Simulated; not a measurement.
# Cu2S4, HSE06: a self-consistent calculation at fixed positions

Program: an electronic-structure code (development build), plane waves with its own PAW datasets. The cell is a known structure type with other elements put in, at an estimated volume. It was generated, and needn't be a real material.

## Input

Lengths are in Å, energies in eV and positions fractional. Keys for the starting density, mixing and convergence are left out.

```yaml
crystal:
  lattice:
    - [4.291228, 0.0, 0.0]
    - [0.0, 4.291228, 0.0]
    - [0.0, 0.0, 6.177717]
  atoms:
    - { symbol: Cu, position: [0.0, 0.0, 0.0], spin: 1.0 }
    - { symbol: Cu, position: [0.5, 0.5, 0.5], spin: -1.0 }
    - { symbol: S, position: [0.0, 0.5, 0.203], spin: 0.0 }
    - { symbol: S, position: [0.0, 0.5, 0.703], spin: 0.0 }
    - { symbol: S, position: [0.5, 0.0, 0.297], spin: 0.0 }
    - { symbol: S, position: [0.5, 0.0, 0.797], spin: 0.0 }
kpoints:
  mp_grid: { grid: [4, 4, 3], shift: [0, 0, 0] }
magnetization:
  spin_polarized: true
scf:
  occupations: { method: fermi_dirac }
hamiltonian:
  pseudopotentials: { kind: paw }
  xc: hse06
basis:
  ecutwfc: 420
```

## Result

- Free energy: -16853.9116 eV per cell, -2808.9853 eV per atom (its zero depends on the PAW datasets)
- Energy extrapolated to zero smearing: -16853.8487 eV per cell
- Valence electrons: 62
- k-points at the start of the run: 12
- Spin: collinear
- Total spin moment of the cell: about -4.0 μB

Electrons near each atom are the smooth valence density's integral over a sphere (radii in Å: Cu 1.40, S 1.32). The spheres may overlap, only waves up to 11 Å⁻¹ are summed, and the values aren't ionic charges. The spin moments are the program's own, from other spheres that don't overlap.

| Atom | Electrons | Spin moment, μB |
|---|---|---|
| Cu 1 | 18.33 | -0.32 |
| Cu 2 | 18.33 | -0.32 |
| S 3 | 5.01 | -0.66 |
| S 4 | 5.01 | -0.66 |
| S 5 | 5.01 | -0.66 |
| S 6 | 5.01 | -0.66 |

Long-wave Fourier components of the smooth valence density, as its integral over the cell times exp(-iG·r), in electrons:

| h k l | d, Å | Re | Im |
|---|---|---|---|
| 0 1 1 | 3.524 | 31.0 | 0.00 |
| 0 1 -1 | 3.524 | 31.0 | 0.00 |
| 1 0 1 | 3.524 | 31.0 | 0.00 |
| 1 0 -1 | 3.524 | 31.0 | 0.00 |
| 0 0 2 | 3.089 | 20.6 | 0.00 |
| 1 1 0 | 3.034 | 18.9 | 0.00 |
| 1 -1 0 | 3.034 | 18.9 | 0.00 |
| 0 1 2 | 2.507 | 0.00 | 3.84 |
| 0 1 -2 | 2.507 | 0.00 | -3.84 |
| 1 0 2 | 2.507 | 0.00 | -3.84 |
| 1 0 -2 | 2.507 | 0.00 | 3.84 |
| 1 1 2 | 2.165 | 27.9 | 0.00 |
| 1 1 -2 | 2.165 | 27.9 | 0.00 |
| 1 -1 2 | 2.165 | 27.9 | 0.00 |

This state isn't known to be the ground state.
